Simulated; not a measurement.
# Hg2Gd, r2SCAN: a self-consistent calculation at fixed positions

Program: an electronic-structure code (development build), plane waves with its own PAW datasets. The cell is a known structure type with other elements put in, at an estimated volume. It was generated, and needn't be a real material.

## Input

Lengths are in Å, energies in eV and positions fractional. Keys for the starting density, mixing and convergence are left out.

```yaml
crystal:
  lattice:
    - [2.626292, 4.54887, 0.0]
    - [-2.626292, 4.54887, 0.0]
    - [0.0, 0.0, 3.374021]
  atoms:
    - { symbol: Hg, position: [0.3333, 0.3334, 0.5] }
    - { symbol: Hg, position: [0.6666, 0.6667, 0.5] }
    - { symbol: Gd, position: [0.0, 0.0, 0.0] }
kpoints:
  mp_grid: { grid: [4, 4, 5], shift: [0.0, 0.0, 0.5] }
magnetization:
  spin_polarized: false
scf:
  occupations: { method: fermi_dirac }
  lower_state_search: standard
hamiltonian:
  pseudopotentials: { kind: paw }
  xc: r2scan
basis:
  ecutwfc: 500
```

## Result

- Free energy: -36995.4313 eV per cell, -12331.8104 eV per atom (its zero depends on the PAW datasets)
- Energy extrapolated to zero smearing: -36995.3697 eV per cell
- Valence electrons: 58
- k-points at the start of the run: 42 (the crystal's symmetry wasn't imposed)
- Spin: not polarised

Electrons near each atom are the smooth valence density's integral over a sphere (radii in Å: Hg 1.40, Gd 1.40). The spheres may overlap, only waves up to 11 Å⁻¹ are summed, and the values aren't ionic charges.

| Atom | Electrons |
|---|---|
| Hg 1 | 18.60 |
| Hg 2 | 18.60 |
| Gd 3 | 15.79 |

Long-wave Fourier components of the smooth valence density, as its integral over the cell times exp(-iG·r), in electrons:

| h k l | d, Å | Re | Im |
|---|---|---|---|
| 0 1 0 | 4.549 | -2.41 | 0.01 |
| 1 0 0 | 4.549 | -2.41 | -0.01 |
| 1 1 0 | 4.549 | -2.40 | 0.00 |
| 0 0 1 | 3.374 | -15.9 | 0.00 |
| 0 1 1 | 2.710 | 21.0 | 0.00 |
| 0 1 -1 | 2.710 | 21.0 | 0.00 |
| 1 0 1 | 2.710 | 21.0 | 0.00 |
| 1 0 -1 | 2.710 | 21.0 | 0.00 |
| 1 1 1 | 2.710 | 21.0 | 0.00 |
| 1 1 -1 | 2.710 | 21.0 | 0.00 |
| 1 -1 0 | 2.626 | 31.3 | 0.01 |
| 1 2 0 | 2.626 | 31.3 | -0.01 |
| 2 1 0 | 2.626 | 31.3 | 0.01 |
| 0 2 0 | 2.274 | -1.28 | 0.01 |

This state isn't known to be the ground state.
